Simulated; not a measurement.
# Sr4O6Be2Ni2, r2SCAN: a self-consistent calculation at fixed positions

Program: an electronic-structure code (development build), plane waves with its own PAW datasets. The cell is a known structure type with other elements put in, then strained and with its atoms displaced. It was generated, and needn't be a real material.

## Input

Lengths are in Å, energies in eV and positions fractional. Keys for the starting density, mixing and convergence are left out.

```yaml
crystal:
  lattice:
    - [3.712427, -0.050436, 0.021768]
    - [-0.050436, 3.749888, 0.011108]
    - [0.083506, 0.042612, 14.203637]
  atoms:
    - { symbol: Sr, position: [0.171341, 0.227484, 0.3306] }
    - { symbol: Sr, position: [0.749565, 0.738098, 0.670676] }
    - { symbol: O, position: [0.710738, 0.250124, 0.225989] }
    - { symbol: O, position: [0.290302, 0.790264, 0.232137] }
    - { symbol: O, position: [0.238942, 0.785269, 0.769047] }
    - { symbol: O, position: [0.765072, 0.232496, 0.759683] }
    - { symbol: Be, position: [0.812658, 0.8116, 0.426237] }
    - { symbol: Be, position: [0.263408, 0.288151, 0.581294] }
    - { symbol: O, position: [0.714786, 0.818549, 0.065281] }
    - { symbol: O, position: [0.222497, 0.229309, 0.913569] }
    - { symbol: Sr, position: [0.255633, 0.284876, 0.093981] }
    - { symbol: Sr, position: [0.756988, 0.795876, 0.896247] }
    - { symbol: Ni, position: [0.710688, 0.791193, 0.216183] }
    - { symbol: Ni, position: [0.274995, 0.238173, 0.786765] }
kpoints:
  mp_grid: { grid: [5, 5, 2], shift: [0.0, 0.0, 0.5] }
magnetization:
  spin_polarized: false
scf:
  occupations: { method: fermi_dirac }
  lower_state_search: "off"
hamiltonian:
  pseudopotentials: { kind: paw }
  xc: r2scan
basis:
  ecutwfc: 500
```

## Result

- Free energy: -29509.7866 eV per cell, -2107.8419 eV per atom (its zero depends on the PAW datasets)
- Energy extrapolated to zero smearing: -29509.7043 eV per cell
- Valence electrons: 116
- k-points at the start of the run: 25
- Spin: not polarised

Electrons near each atom are the smooth valence density's integral over a sphere (radii in Å: Sr 1.40, O 0.95, Be 1.31, Ni 1.38). The spheres may overlap, only waves up to 11 Å⁻¹ are summed, and the values aren't ionic charges.

| Atom | Electrons |
|---|---|
| Sr 1 | 8.41 |
| Sr 2 | 8.45 |
| O 3 | 5.84 |
| O 4 | 5.95 |
| O 5 | 5.84 |
| O 6 | 5.81 |
| Be 7 | 1.37 |
| Be 8 | 1.31 |
| O 9 | 5.64 |
| O 10 | 5.71 |
| Sr 11 | 8.12 |
| Sr 12 | 8.21 |
| Ni 13 | 19.34 |
| Ni 14 | 19.08 |

Long-wave Fourier components of the smooth valence density, as its integral over the cell times exp(-iG·r), in electrons:

| h k l | d, Å | Re | Im |
|---|---|---|---|
| 0 0 1 | 14.203 | 24.0 | 1.28 |
| 0 0 2 | 7.101 | -48.1 | 0.83 |
| 0 0 3 | 4.734 | -15.2 | -0.14 |
| 0 1 0 | 3.749 | 11.5 | -1.14 |
| 1 0 0 | 3.711 | -4.75 | 0.42 |
| 0 1 1 | 3.630 | 20.4 | -2.91 |
| 0 1 -1 | 3.619 | -12.7 | 1.73 |
| 1 0 1 | 3.601 | 13.6 | 2.54 |
| 1 0 -1 | 3.580 | -20.2 | -3.72 |
| 0 0 4 | 3.551 | 18.8 | -1.03 |
| 0 1 2 | 3.324 | 11.2 | 2.39 |
| 0 1 -2 | 3.307 | -21.9 | -1.37 |
| 1 0 2 | 3.305 | 22.9 | 5.45 |
| 1 0 -2 | 3.273 | -12.7 | -5.40 |

This state isn't known to be the ground state.
